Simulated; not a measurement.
# Si2Pt2Th, a composed functional: a self-consistent calculation at fixed positions

Program: an electronic-structure code (development build), plane waves with its own PAW datasets. The cell is a known structure type with other elements put in, at an estimated volume. It was generated, and needn't be a real material.

## Input

Lengths are in Å, energies in eV and positions fractional. Keys for the starting density, mixing and convergence are left out.

```yaml
crystal:
  lattice:
    - [0.0, 4.237336, 0.0]
    - [4.237336, 0.0, 0.0]
    - [2.118668, 2.118668, -5.104041]
  atoms:
    - { symbol: Si, position: [0.375, 0.375, 0.25] }
    - { symbol: Si, position: [0.625, 0.625, 0.75] }
    - { symbol: Pt, position: [0.75, 0.25, 0.5] }
    - { symbol: Pt, position: [0.25, 0.75, 0.5] }
    - { symbol: Th, position: [0.0, 0.0, 0.0] }
kpoints:
  mp_grid: { grid: [3, 3, 2], shift: [0, 0, 0] }
magnetization:
  spin_polarized: false
scf:
  occupations: { method: fermi_dirac, width: 0.0225 }
hamiltonian:
  pseudopotentials: { kind: paw }
  xc: { exchange: pbe, correlation: pbe, exx: { coeff: 0.352 } }
basis:
  ecutwfc: 420
```

## Result

The hybrid ran on the mesh above. Its free energy and density were then corrected to a 5×5×4 mesh, by adding the change that a PBE run showed between the two meshes.

- Free energy: -39555.7583 eV per cell, -7911.1517 eV per atom (its zero depends on the PAW datasets)
- Valence electrons: 56
- k-points at the start of the run: 8
- Spin: not polarised

Electrons near each atom are the smooth valence density's integral over a sphere (radii in Å: Si 1.40, Pt 1.40, Th 1.40). The spheres may overlap, only waves up to 11 Å⁻¹ are summed, and the values aren't ionic charges.

| Atom | Electrons |
|---|---|
| Si 1 | 3.70 |
| Si 2 | 3.70 |
| Pt 3 | 17.27 |
| Pt 4 | 17.27 |
| Th 5 | 8.38 |

Long-wave Fourier components of the smooth valence density, as its integral over the cell times exp(-iG·r), in electrons:

| h k l | d, Å | Re | Im |
|---|---|---|---|
| 0 0 1 | 5.104 | -22.2 | 0.00 |
| 0 1 0 | 3.914 | 3.14 | 0.00 |
| 0 1 1 | 3.914 | 3.14 | 0.00 |
| 1 0 0 | 3.914 | 3.14 | 0.00 |
| 1 0 1 | 3.914 | 3.14 | 0.00 |
| 1 1 1 | 2.996 | -16.1 | 0.00 |
| 1 -1 0 | 2.996 | -16.1 | 0.00 |
| 0 1 2 | 2.653 | 3.68 | 0.00 |
| 0 1 -1 | 2.653 | 3.69 | 0.00 |
| 1 0 2 | 2.653 | 3.68 | 0.00 |
| 1 0 -1 | 2.653 | 3.69 | 0.00 |
| 1 1 0 | 2.584 | 21.2 | 0.00 |
| 1 1 2 | 2.584 | 21.1 | 0.00 |
| 1 -1 1 | 2.584 | 21.2 | 0.00 |

This state isn't known to be the ground state.
